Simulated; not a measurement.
# Th2S2O2, a composed functional: a self-consistent calculation at fixed positions

Program: an electronic-structure code (development build), plane waves with its own PAW datasets. The cell matches entry 4329799 of the Crystallography Open Database, at 1.048 times its volume per atom.

## Input

Lengths are in Å, energies in eV and positions fractional. Keys for the starting density, mixing and convergence are left out.

```yaml
crystal:
  lattice:
    - [4.020453, 0.0, 0.0]
    - [0.0, 4.020453, 0.0]
    - [0.0, 0.0, 6.853257]
  atoms:
    - { symbol: Th, position: [0.25, 0.25, 0.20075] }
    - { symbol: Th, position: [0.75, 0.75, 0.79925] }
    - { symbol: S, position: [0.25, 0.25, 0.6383] }
    - { symbol: S, position: [0.75, 0.75, 0.3617] }
    - { symbol: O, position: [0.75, 0.25, 0.0] }
    - { symbol: O, position: [0.25, 0.75, 0.0] }
kpoints:
  mp_grid: { grid: [5, 5, 3], shift: [0.5, 0.5, 0.0] }
magnetization:
  spin_polarized: false
scf:
  occupations: { method: cold, width: 0.1182 }
  lower_state_search: "off"
hamiltonian:
  pseudopotentials: { kind: paw }
  xc:
    exchange: { pbe: { weight: 1.0, kappa: 0.758, mu: 0.1779 } }
    correlation: pbe
basis:
  ecutwfc: 420
```

## Result

- Free energy: -29226.3797 eV per cell, -4871.0633 eV per atom (its zero depends on the PAW datasets)
- Energy extrapolated to zero smearing: -29226.3797 eV per cell
- Valence electrons: 48
- k-points at the start of the run: 12
- Spin: not polarised

Electrons near each atom are the smooth valence density's integral over a sphere (radii in Å: Th 1.40, S 1.32, O 0.95). The spheres may overlap, only waves up to 11 Å⁻¹ are summed, and the values aren't ionic charges.

| Atom | Electrons |
|---|---|
| Th 1 | 8.48 |
| Th 2 | 8.48 |
| S 3 | 5.37 |
| S 4 | 5.37 |
| O 5 | 5.70 |
| O 6 | 5.70 |

Long-wave Fourier components of the smooth valence density, as its integral over the cell times exp(-iG·r), in electrons:

| h k l | d, Å | Re | Im |
|---|---|---|---|
| 0 0 1 | 6.853 | 10.4 | 0.00 |
| 0 1 1 | 3.468 | -4.31 | 0.00 |
| 0 1 -1 | 3.468 | 4.31 | 0.00 |
| 1 0 1 | 3.468 | -4.31 | 0.00 |
| 1 0 -1 | 3.468 | 4.31 | 0.00 |
| 0 0 2 | 3.427 | 0.74 | 0.00 |
| 1 1 0 | 2.843 | -2.99 | 0.00 |
| 1 -1 0 | 2.843 | 2.99 | 0.00 |
| 1 1 1 | 2.626 | 9.10 | 0.00 |
| 1 1 -1 | 2.626 | 9.10 | 0.00 |
| 1 -1 1 | 2.626 | -9.10 | 0.00 |
| 1 -1 -1 | 2.626 | -9.10 | 0.00 |
| 0 1 2 | 2.608 | -7.19 | 0.00 |
| 0 1 -2 | 2.608 | 7.19 | 0.00 |

This state isn't known to be the ground state.
